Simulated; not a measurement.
# LaBAl2Ru2, PBE: a self-consistent calculation at fixed positions

Program: an electronic-structure code (development build), plane waves with its own PAW datasets. The cell matches entry 4315144 of the Crystallography Open Database, at 1.006 times its volume per atom.

## Input

Lengths are in Å, energies in eV and positions fractional. Keys for the starting density, mixing and convergence are left out.

```yaml
crystal:
  lattice:
    - [4.218355, 0.0, 0.0]
    - [0.0, 4.218355, 0.0]
    - [0.0, 0.0, 5.671862]
  atoms:
    - { symbol: La, position: [0.0, 0.0, 0.5] }
    - { symbol: B, position: [0.0, 0.0, 0.0] }
    - { symbol: Al, position: [0.5, 0.5, 0.2537] }
    - { symbol: Al, position: [0.5, 0.5, 0.7463] }
    - { symbol: Ru, position: [0.0, 0.5, 0.0] }
    - { symbol: Ru, position: [0.5, 0.0, 0.0] }
kpoints:
  mp_grid: { grid: [4, 4, 3], shift: [0.5, 0.5, 0.5] }
magnetization:
  spin_polarized: false
scf:
  occupations: { method: fermi_dirac }
  lower_state_search: "off"
hamiltonian:
  pseudopotentials: { kind: paw }
  xc: pbe
basis:
  ecutwfc: 420
```

## Result

- Free energy: -19242.1863 eV per cell, -3207.0310 eV per atom (its zero depends on the PAW datasets)
- Energy extrapolated to zero smearing: -19242.1470 eV per cell
- Valence electrons: 52
- k-points at the start of the run: 6
- Spin: not polarised

Electrons near each atom are the smooth valence density's integral over a sphere (radii in Å: La 1.40, B 1.15, Al 1.40, Ru 1.40). The spheres may overlap, only waves up to 11 Å⁻¹ are summed, and the values aren't ionic charges.

| Atom | Electrons |
|---|---|
| La 1 | 8.23 |
| B 2 | 3.12 |
| Al 3 | 2.39 |
| Al 4 | 2.39 |
| Ru 5 | 15.45 |
| Ru 6 | 15.45 |

Long-wave Fourier components of the smooth valence density, as its integral over the cell times exp(-iG·r), in electrons:

| h k l | d, Å | Re | Im |
|---|---|---|---|
| 0 0 1 | 5.672 | 21.9 | 0.00 |
| 0 1 0 | 4.218 | 5.66 | 0.00 |
| 1 0 0 | 4.218 | 5.66 | 0.00 |
| 0 1 1 | 3.385 | -3.18 | 0.00 |
| 0 1 -1 | 3.385 | -3.18 | 0.00 |
| 1 0 1 | 3.385 | -3.18 | 0.00 |
| 1 0 -1 | 3.385 | -3.18 | 0.00 |
| 1 1 0 | 2.983 | -13.0 | 0.00 |
| 1 -1 0 | 2.983 | -13.0 | 0.00 |
| 0 0 2 | 2.836 | 22.2 | 0.00 |
| 1 1 1 | 2.640 | -19.0 | 0.00 |
| 1 1 -1 | 2.640 | -19.0 | 0.00 |
| 1 -1 1 | 2.640 | -19.0 | 0.00 |
| 1 -1 -1 | 2.640 | -19.0 | 0.00 |

This state isn't known to be the ground state.
